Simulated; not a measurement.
# GeNCa3, PBE: a self-consistent calculation at fixed positions

Program: an electronic-structure code (development build), plane waves with its own PAW datasets. The cell is a known structure type with other elements put in, then strained and with its atoms displaced. It was generated, and needn't be a real material.

## Input

Lengths are in Å, energies in eV and positions fractional. Keys for the starting density, mixing and convergence are left out.

```yaml
crystal:
  lattice:
    - [4.865234, 0.030735, 0.011028]
    - [0.030735, 4.828119, -0.045342]
    - [0.011028, -0.045342, 4.909038]
  atoms:
    - { symbol: Ge, position: [0.498296, 0.498395, 0.496547] }
    - { symbol: "N", position: [0.006555, 0.974656, 0.994768] }
    - { symbol: Ca, position: [0.998544, 0.489997, 0.504949] }
    - { symbol: Ca, position: [0.491325, 0.992332, 0.517244] }
    - { symbol: Ca, position: [0.475724, 0.503913, 0.022335] }
kpoints:
  mp_grid: { grid: [4, 4, 4], shift: [0.5, 0.0, 0.5] }
magnetization:
  spin_polarized: false
scf:
  occupations: { method: fermi_dirac }
  lower_state_search: "off"
hamiltonian:
  pseudopotentials: { kind: paw }
  xc: pbe
basis:
  ecutwfc: 420
```

## Result

- Free energy: -10124.0784 eV per cell, -2024.8157 eV per atom (its zero depends on the PAW datasets)
- Energy extrapolated to zero smearing: -10124.0164 eV per cell
- Valence electrons: 49
- k-points at the start of the run: 32
- Spin: not polarised

Electrons near each atom are the smooth valence density's integral over a sphere (radii in Å: Ge 1.40, N 1.02, Ca 1.40). The spheres may overlap, only waves up to 11 Å⁻¹ are summed, and the values aren't ionic charges.

| Atom | Electrons |
|---|---|
| Ge 1 | 13.82 |
| N 2 | 4.28 |
| Ca 3 | 8.78 |
| Ca 4 | 8.79 |
| Ca 5 | 8.77 |

Long-wave Fourier components of the smooth valence density, as its integral over the cell times exp(-iG·r), in electrons:

| h k l | d, Å | Re | Im |
|---|---|---|---|
| 0 0 1 | 4.908 | -15.4 | -0.14 |
| 1 0 0 | 4.865 | -15.2 | -1.83 |
| 0 1 0 | 4.827 | -15.3 | 0.68 |
| 0 1 -1 | 3.474 | 8.40 | -0.76 |
| 1 0 1 | 3.463 | 8.32 | 0.06 |
| 1 1 0 | 3.449 | 8.27 | 0.39 |
| 1 0 -1 | 3.447 | 8.49 | -1.43 |
| 0 1 1 | 3.410 | 8.27 | 2.64 |
| 1 -1 0 | 3.405 | 8.08 | 0.64 |
| 1 1 -1 | 2.835 | 9.51 | 3.38 |
| 1 -1 1 | 2.820 | 9.70 | -1.55 |
| 1 1 1 | 2.809 | 9.73 | 0.18 |
| 1 -1 -1 | 2.776 | 9.24 | 1.62 |
| 0 0 2 | 2.454 | 24.8 | -1.97 |

This state isn't known to be the ground state.
